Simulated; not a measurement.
# CO, a composed functional: a self-consistent calculation at fixed positions

Program: an electronic-structure code (development build), plane waves with its own PAW datasets. The cell is a known structure type with other elements put in, then strained and with its atoms displaced. It was generated, and needn't be a real material.

## Input

Lengths are in Å, energies in eV and positions fractional. Keys for the starting density, mixing and convergence are left out.

```yaml
crystal:
  lattice:
    - [-0.020735, 1.873828, 1.890723]
    - [1.852416, -0.011113, 1.881101]
    - [1.856799, 1.868589, -0.015496]
  atoms:
    - { symbol: C, position: [0.898264, 0.024029, 0.059495] }
    - { symbol: O, position: [0.54757, 0.554124, 0.400622] }
kpoints:
  mp_grid: { grid: [8, 8, 8], shift: [0.0, 0.5, 0.0] }
magnetization:
  spin_polarized: false
scf:
  occupations: { method: fermi_dirac }
  lower_state_search: "off"
hamiltonian:
  pseudopotentials: { kind: paw }
  xc: { exchange: { b88: 0.28, rpbe: 0.72 }, correlation: pbe }
basis:
  ecutwfc: 420
```

## Result

- Free energy: -814.2763 eV per cell, -407.1382 eV per atom (its zero depends on the PAW datasets)
- Energy extrapolated to zero smearing: -814.2747 eV per cell
- Valence electrons: 10
- k-points at the start of the run: 256
- Spin: not polarised

Electrons near each atom are the smooth valence density's integral over a sphere (radii in Å: C 1.06, O 0.95). The spheres may overlap, only waves up to 11 Å⁻¹ are summed, and the values aren't ionic charges.

| Atom | Electrons |
|---|---|
| C 1 | 3.68 |
| O 2 | 5.70 |

Long-wave Fourier components of the smooth valence density, as its integral over the cell times exp(-iG·r), in electrons:

| h k l | d, Å | Re | Im |
|---|---|---|---|
| 1 0 0 | 2.183 | -1.97 | 1.58 |
| 0 0 1 | 2.174 | -1.38 | -2.18 |
| 0 1 0 | 2.168 | -1.76 | 0.86 |
| 1 1 1 | 2.151 | -1.93 | 0.19 |
| 1 1 0 | 1.893 | 3.18 | -1.35 |
| 1 0 1 | 1.877 | 3.50 | 1.13 |
| 0 1 1 | 1.865 | 3.49 | 0.39 |
| 1 0 -1 | 1.338 | 1.02 | -0.95 |
| 0 1 -1 | 1.335 | 1.03 | -1.12 |
| 2 1 1 | 1.331 | 1.50 | -0.29 |
| 1 -1 0 | 1.329 | 1.56 | 0.21 |
| 1 2 1 | 1.320 | 1.50 | -0.49 |
| 1 1 2 | 1.317 | 1.32 | 0.73 |
| 1 1 -1 | 1.144 | -0.19 | 0.75 |

This state isn't known to be the ground state.
